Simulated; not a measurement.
# Sc6Ag6Sn6, r2SCAN: a self-consistent calculation at fixed positions

Program: an electronic-structure code (development build), plane waves with its own PAW datasets. The cell is strained, with displaced atoms. It was generated, and needn't be a real material.

## Input

Lengths are in Å, energies in eV and positions fractional. Keys for the starting density, mixing and convergence are left out.

```yaml
crystal:
  lattice:
    - [3.684541, 6.340236, 0.025724]
    - [-3.491833, 6.247175, 4.327377]
    - [3.544789, -6.241351, 4.362362]
  atoms:
    - { symbol: Sc, position: [0.570178, 0.481488, 0.0597] }
    - { symbol: Sc, position: [0.557161, 0.960527, 0.530705] }
    - { symbol: Sc, position: [0.42286, 0.268234, 0.239175] }
    - { symbol: Sc, position: [0.436396, 0.754586, 0.754562] }
    - { symbol: Sc, position: [0.020345, 0.049, 0.488338] }
    - { symbol: Sc, position: [0.996187, 0.539256, 0.973885] }
    - { symbol: Ag, position: [0.213607, 0.879778, 0.114497] }
    - { symbol: Ag, position: [0.232781, 0.400859, 0.654266] }
    - { symbol: Ag, position: [0.747456, 0.997877, 0.004733] }
    - { symbol: Ag, position: [0.752602, 0.487156, 0.509482] }
    - { symbol: Ag, position: [0.015368, 0.620623, 0.381154] }
    - { symbol: Ag, position: [0.998463, 0.111617, 0.867699] }
    - { symbol: Sn, position: [0.666236, 0.858133, 0.182851] }
    - { symbol: Sn, position: [0.672005, 0.317875, 0.683665] }
    - { symbol: Sn, position: [0.321894, 0.68274, 0.334067] }
    - { symbol: Sn, position: [0.300972, 0.15643, 0.818058] }
    - { symbol: Sn, position: [0.982206, 0.254097, 0.24423] }
    - { symbol: Sn, position: [0.986627, 0.750016, 0.737963] }
kpoints:
  mp_grid: { grid: [3, 3, 3], shift: [0.0, 0.0, 0.0] }
magnetization:
  spin_polarized: false
scf:
  occupations: { method: fermi_dirac }
  lower_state_search: "off"
hamiltonian:
  pseudopotentials: { kind: paw }
  xc: r2scan
basis:
  ecutwfc: 500
```

## Result

- Free energy: -94706.7819 eV per cell, -5261.4879 eV per atom (its zero depends on the PAW datasets)
- Energy extrapolated to zero smearing: -94706.7117 eV per cell
- Valence electrons: 264
- k-points at the start of the run: 14
- Spin: not polarised

Electrons near each atom are the smooth valence density's integral over a sphere (radii in Å: Sc 1.40, Ag 1.40, Sn 1.40). The spheres may overlap, only waves up to 11 Å⁻¹ are summed, and the values aren't ionic charges.

| Atom | Electrons |
|---|---|
| Sc 1 | 9.33 |
| Sc 2 | 9.37 |
| Sc 3 | 9.33 |
| Sc 4 | 9.33 |
| Sc 5 | 9.45 |
| Sc 6 | 9.33 |
| Ag 7 | 18.17 |
| Ag 8 | 18.16 |
| Ag 9 | 18.18 |
| Ag 10 | 18.14 |
| Ag 11 | 18.17 |
| Ag 12 | 18.27 |
| Sn 13 | 12.44 |
| Sn 14 | 12.45 |
| Sn 15 | 12.54 |
| Sn 16 | 12.56 |
| Sn 17 | 12.39 |
| Sn 18 | 12.45 |

Long-wave Fourier components of the smooth valence density, as the integral over the cell of the density times exp(-iG·r), in electrons:

| h k l | d, Å | Re | Im |
|---|---|---|---|
| 0 0 1 | 7.141 | 1.01 | 4.25 |
| 0 1 0 | 7.075 | 2.19 | 1.44 |
| 1 0 0 | 6.322 | 27.7 | -1.49 |
| 1 1 -1 | 6.291 | 15.3 | 6.38 |
| 0 1 -1 | 6.179 | 18.8 | -1.73 |
| 1 1 0 | 5.624 | 4.76 | 0.53 |
| 1 0 -1 | 5.585 | -1.78 | -2.74 |
| 0 1 1 | 4.345 | 64.5 | -0.88 |
| 1 0 1 | 4.181 | 2.71 | 3.37 |
| 1 1 -2 | 4.147 | -1.03 | -2.40 |
| 1 -1 0 | 4.139 | -4.01 | 2.22 |
| 1 2 -1 | 4.137 | -3.22 | 2.19 |
| 0 1 -2 | 3.737 | 5.48 | 5.33 |
| 0 2 -1 | 3.708 | -1.49 | -0.04 |

This state isn't known to be the ground state.
